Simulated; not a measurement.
# Br4Ni4, PBE: a self-consistent calculation at fixed positions

Program: an electronic-structure code (development build), plane waves with its own PAW datasets. The cell is a known structure type with other elements put in, then strained and with its atoms displaced. It was generated, and needn't be a real material.

## Input

Lengths are in Å, energies in eV and positions fractional. Keys for the starting density, mixing and convergence are left out.

```yaml
crystal:
  lattice:
    - [4.017915, -0.01216, -0.003175]
    - [-0.01216, 4.026, 0.005635]
    - [-0.008975, 0.015932, 11.30045]
  atoms:
    - { symbol: Br, position: [0.22338, 0.244366, 0.152733] }
    - { symbol: Br, position: [0.24321, 0.251431, 0.658084] }
    - { symbol: Br, position: [0.769786, 0.713998, 0.337013] }
    - { symbol: Br, position: [0.734515, 0.747657, 0.843426] }
    - { symbol: Ni, position: [0.017125, 0.996646, 0.99746], spin: 2.0 }
    - { symbol: Ni, position: [0.485876, 0.996459, 0.500412], spin: 2.0 }
    - { symbol: Ni, position: [0.495999, 0.508992, 0.997494], spin: -2.0 }
    - { symbol: Ni, position: [0.013198, 0.507943, 0.494968], spin: -2.0 }
kpoints:
  mp_grid: { grid: [5, 5, 2], shift: [0.5, 0.5, 0.0] }
magnetization:
  spin_polarized: true
scf:
  occupations: { method: fermi_dirac }
hamiltonian:
  pseudopotentials: { kind: paw }
  xc: pbe
basis:
  ecutwfc: 420
```

## Result

- Free energy: -34490.7375 eV per cell, -4311.3422 eV per atom (its zero depends on the PAW datasets)
- Energy extrapolated to zero smearing: -34490.5588 eV per cell
- Valence electrons: 100
- k-points at the start of the run: 26
- Spin: collinear
- Total spin moment of the cell: about 0.1 μB

Electrons near each atom are the smooth valence density's integral over a sphere (radii in Å: Br 1.40, Ni 1.38). The spheres may overlap, only waves up to 11 Å⁻¹ are summed, and the values aren't ionic charges. The spin moments are the program's own, from other spheres that don't overlap.

| Atom | Electrons | Spin moment, μB |
|---|---|---|
| Br 1 | 6.22 | -0.04 |
| Br 2 | 6.16 | 0.04 |
| Br 3 | 6.17 | 0.03 |
| Br 4 | 6.21 | -0.04 |
| Ni 5 | 17.53 | -0.76 |
| Ni 6 | 17.29 | 0.86 |
| Ni 7 | 17.48 | -0.77 |
| Ni 8 | 17.51 | 0.78 |

Long-wave Fourier components of the smooth valence density, as its integral over the cell times exp(-iG·r), in electrons:

| h k l | d, Å | Re | Im |
|---|---|---|---|
| 0 0 1 | 11.300 | 0.41 | 0.03 |
| 0 0 2 | 5.650 | 57.0 | 1.75 |
| 0 1 0 | 4.026 | -0.87 | 2.17 |
| 1 0 0 | 4.018 | 0.94 | -4.62 |
| 0 1 1 | 3.796 | 0.64 | 1.23 |
| 0 1 -1 | 3.789 | 0.46 | -0.91 |
| 1 0 -1 | 3.788 | -0.47 | 2.30 |
| 1 0 1 | 3.784 | -0.09 | -1.01 |
| 0 0 3 | 3.767 | 0.22 | 0.21 |
| 0 1 2 | 3.283 | -11.7 | 0.07 |
| 1 0 -2 | 3.277 | 11.4 | -5.05 |
| 0 1 -2 | 3.274 | 12.4 | 3.61 |
| 1 0 2 | 3.272 | -12.2 | -4.27 |
| 1 -1 0 | 2.853 | 9.83 | -1.30 |

This state isn't known to be the ground state.
